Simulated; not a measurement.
# I4Nb4Se4, a composed functional: a self-consistent calculation at fixed positions

Program: an electronic-structure code (development build), plane waves with its own PAW datasets. The cell is strained, with displaced atoms. It was generated, and needn't be a real material.

## Input

Lengths are in Å, energies in eV and positions fractional. Keys for the starting density, mixing and convergence are left out.

```yaml
crystal:
  lattice:
    - [-0.09072, 5.155464, 5.272559]
    - [5.206863, -0.096363, 5.278202]
    - [5.23717, 5.191413, -0.126669]
  atoms:
    - { symbol: I, position: [0.139054, 0.115346, 0.121188] }
    - { symbol: I, position: [0.625574, 0.120711, 0.13437] }
    - { symbol: I, position: [0.145625, 0.108799, 0.610702] }
    - { symbol: I, position: [0.141871, 0.628033, 0.109057] }
    - { symbol: Nb, position: [0.407276, 0.412194, 0.384953] }
    - { symbol: Nb, position: [0.801514, 0.395085, 0.409282] }
    - { symbol: Nb, position: [0.384665, 0.396411, 0.790218] }
    - { symbol: Nb, position: [0.406116, 0.811672, 0.405011] }
    - { symbol: Se, position: [0.626609, 0.64189, 0.635288] }
    - { symbol: Se, position: [0.091672, 0.640246, 0.632614] }
    - { symbol: Se, position: [0.636516, 0.629905, 0.100132] }
    - { symbol: Se, position: [0.613922, 0.103182, 0.627262] }
kpoints:
  mp_grid: { grid: [3, 3, 3], shift: [0.0, 0.0, 0.0] }
magnetization:
  spin_polarized: false
scf:
  occupations: { method: fermi_dirac }
  lower_state_search: "off"
hamiltonian:
  pseudopotentials: { kind: paw }
  xc: { exchange: rpbe, correlation: pbe }
basis:
  ecutwfc: 420
```

## Result

- Free energy: -70232.2873 eV per cell, -5852.6906 eV per atom (its zero depends on the PAW datasets)
- Energy extrapolated to zero smearing: -70232.1465 eV per cell
- Valence electrons: 184
- k-points at the start of the run: 14
- Spin: not polarised

Electrons near each atom are the smooth valence density's integral over a sphere (radii in Å: I 1.40, Nb 1.40, Se 1.40). The spheres may overlap, only waves up to 11 Å⁻¹ are summed, and the values aren't ionic charges.

| Atom | Electrons |
|---|---|
| I 1 | 15.18 |
| I 2 | 15.20 |
| I 3 | 15.22 |
| I 4 | 15.18 |
| Nb 5 | 11.58 |
| Nb 6 | 11.40 |
| Nb 7 | 11.52 |
| Nb 8 | 11.57 |
| Se 9 | 15.27 |
| Se 10 | 15.21 |
| Se 11 | 15.23 |
| Se 12 | 15.29 |

Long-wave Fourier components of the smooth valence density, as its integral over the cell times exp(-iG·r), in electrons:

| h k l | d, Å | Re | Im |
|---|---|---|---|
| 0 0 1 | 6.164 | -20.7 | -6.35 |
| 0 1 0 | 6.119 | -16.1 | -3.28 |
| 1 0 0 | 6.109 | -23.9 | -10.0 |
| 1 1 1 | 5.971 | -17.6 | 3.96 |
| 1 1 0 | 5.336 | 5.12 | -0.65 |
| 0 1 1 | 5.266 | 1.80 | -0.11 |
| 1 0 1 | 5.220 | 10.6 | 0.18 |
| 1 0 -1 | 3.792 | 4.02 | -2.31 |
| 0 1 -1 | 3.780 | 3.49 | 1.94 |
| 1 -1 0 | 3.730 | 3.02 | -4.40 |
| 1 2 1 | 3.706 | 3.71 | 4.97 |
| 1 1 2 | 3.685 | 4.64 | -3.58 |
| 2 1 1 | 3.685 | 3.19 | 2.70 |
| 1 1 -1 | 3.247 | 8.67 | 13.8 |

This state isn't known to be the ground state.
